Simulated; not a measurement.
# Li2La2Ti2O8, PBE: a self-consistent calculation at fixed positions

Program: an electronic-structure code (development build), plane waves with its own PAW datasets. The cell matches entry 1544429 of the Crystallography Open Database, at 0.987 times its volume per atom.

## Input

Lengths are in Å, energies in eV and positions fractional. Keys for the starting density, mixing and convergence are left out.

```yaml
crystal:
  lattice:
    - [3.755333, 0.0, 0.0]
    - [0.0, 3.755333, 0.0]
    - [0.0, 0.0, 12.030149]
  atoms:
    - { symbol: Li, position: [0.0, 0.0, 0.0] }
    - { symbol: Li, position: [0.5, 0.5, 0.0] }
    - { symbol: La, position: [0.0, 0.5, 0.3802] }
    - { symbol: La, position: [0.5, 0.0, 0.6198] }
    - { symbol: Ti, position: [0.0, 0.5, 0.795] }
    - { symbol: Ti, position: [0.5, 0.0, 0.205] }
    - { symbol: O, position: [0.0, 0.0, 0.757] }
    - { symbol: O, position: [0.5, 0.5, 0.757] }
    - { symbol: O, position: [0.5, 0.5, 0.243] }
    - { symbol: O, position: [0.0, 0.0, 0.243] }
    - { symbol: O, position: [0.0, 0.5, 0.582] }
    - { symbol: O, position: [0.5, 0.0, 0.418] }
    - { symbol: O, position: [0.0, 0.5, 0.941] }
    - { symbol: O, position: [0.5, 0.0, 0.059] }
kpoints:
  mp_grid: { grid: [5, 5, 2], shift: [0.5, 0.5, 0.0] }
magnetization:
  spin_polarized: false
scf:
  occupations: { method: fermi_dirac }
  lower_state_search: "off"
hamiltonian:
  pseudopotentials: { kind: paw }
  xc: pbe
basis:
  ecutwfc: 420
```

## Result

- Free energy: -22471.2272 eV per cell, -1605.0877 eV per atom (its zero depends on the PAW datasets)
- Energy extrapolated to zero smearing: -22471.2272 eV per cell
- Valence electrons: 100
- k-points at the start of the run: 12
- Spin: not polarised

Electrons near each atom are the smooth valence density's integral over a sphere (radii in Å: Li 1.40, La 1.40, Ti 1.40, O 0.95). The spheres may overlap, only waves up to 11 Å⁻¹ are summed, and the values aren't ionic charges.

| Atom | Electrons |
|---|---|
| Li 1 | 3.43 |
| Li 2 | 3.43 |
| La 3 | 8.26 |
| La 4 | 8.26 |
| Ti 5 | 12.33 |
| Ti 6 | 12.33 |
| O 7 | 5.78 |
| O 8 | 5.78 |
| O 9 | 5.78 |
| O 10 | 5.78 |
| O 11 | 5.63 |
| O 12 | 5.63 |
| O 13 | 5.77 |
| O 14 | 5.77 |

Long-wave Fourier components of the smooth valence density, as its integral over the cell times exp(-iG·r), in electrons:

| h k l | d, Å | Re | Im |
|---|---|---|---|
| 0 0 1 | 12.030 | -0.98 | 0.00 |
| 0 0 2 | 6.015 | -19.5 | 0.00 |
| 0 0 3 | 4.010 | 0.60 | 0.00 |
| 0 1 1 | 3.585 | 0.00 | -16.9 |
| 0 1 -1 | 3.585 | 0.00 | 16.9 |
| 1 0 1 | 3.585 | 0.00 | 16.9 |
| 1 0 -1 | 3.585 | 0.00 | -16.9 |
| 0 1 2 | 3.186 | 0.00 | -15.2 |
| 0 1 -2 | 3.186 | 0.00 | 15.2 |
| 1 0 2 | 3.186 | 0.00 | 15.2 |
| 1 0 -2 | 3.186 | 0.00 | -15.2 |
| 0 0 4 | 3.007 | 16.2 | 0.00 |
| 0 1 3 | 2.741 | 0.00 | -2.11 |
| 0 1 -3 | 2.741 | 0.00 | 2.11 |

This state isn't known to be the ground state.
